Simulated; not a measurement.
# Al2O2Cl2, a composed functional: a self-consistent calculation at fixed positions

Program: an electronic-structure code (development build), plane waves with its own PAW datasets. The cell is strained, with displaced atoms. It was generated, and needn't be a real material.

## Input

Lengths are in Å, energies in eV and positions fractional. Keys for the starting density, mixing and convergence are left out.

```yaml
crystal:
  lattice:
    - [3.586159, -0.006909, 0.02255]
    - [-0.00689, 3.609474, -0.021205]
    - [0.047779, -0.045053, 7.918322]
  atoms:
    - { symbol: Al, position: [0.002467, 0.499716, 0.079334] }
    - { symbol: Al, position: [0.483145, 0.986029, 0.924272] }
    - { symbol: O, position: [0.022941, 0.943794, 0.944008] }
    - { symbol: O, position: [0.482191, 0.484743, 0.064581] }
    - { symbol: Cl, position: [0.999861, 0.97385, 0.310818] }
    - { symbol: Cl, position: [0.523369, 0.505072, 0.704881] }
kpoints:
  mp_grid: { grid: [5, 5, 3], shift: [0.5, 0.0, 0.5] }
magnetization:
  spin_polarized: false
scf:
  occupations: { method: cold, width: 0.0129 }
  lower_state_search: "off"
hamiltonian:
  pseudopotentials: { kind: paw }
  xc: { exchange: b88, correlation: pbe }
basis:
  ecutwfc: 420
```

## Result

- Free energy: -4390.9371 eV per cell, -731.8228 eV per atom (its zero depends on the PAW datasets)
- Energy extrapolated to zero smearing: -4390.9371 eV per cell
- Valence electrons: 32
- k-points at the start of the run: 38
- Spin: not polarised

Electrons near each atom are the smooth valence density's integral over a sphere (radii in Å: Al 1.40, O 0.95, Cl 1.28). The spheres may overlap, only waves up to 11 Å⁻¹ are summed, and the values aren't ionic charges.

| Atom | Electrons |
|---|---|
| Al 1 | 3.27 |
| Al 2 | 3.30 |
| O 3 | 5.90 |
| O 4 | 5.87 |
| Cl 5 | 6.20 |
| Cl 6 | 6.22 |

Long-wave Fourier components of the smooth valence density, as its integral over the cell times exp(-iG·r), in electrons:

| h k l | d, Å | Re | Im |
|---|---|---|---|
| 0 0 1 | 7.918 | 10.4 | -0.16 |
| 0 0 2 | 3.959 | 0.97 | 0.35 |
| 0 1 0 | 3.609 | -0.35 | 2.23 |
| 1 0 0 | 3.586 | 0.03 | -0.79 |
| 0 1 -1 | 3.299 | -0.22 | 4.52 |
| 1 0 1 | 3.282 | -0.81 | -5.84 |
| 0 1 1 | 3.270 | -0.80 | -2.60 |
| 1 0 -1 | 3.252 | 0.19 | 2.94 |
| 0 1 -2 | 2.683 | 2.06 | -9.03 |
| 1 0 2 | 2.674 | 0.89 | 7.47 |
| 0 1 2 | 2.652 | -1.01 | 9.73 |
| 1 0 -2 | 2.642 | 0.33 | -9.78 |
| 0 0 3 | 2.639 | 8.16 | -0.96 |
| 1 -1 0 | 2.549 | 12.7 | -2.65 |

This state isn't known to be the ground state.
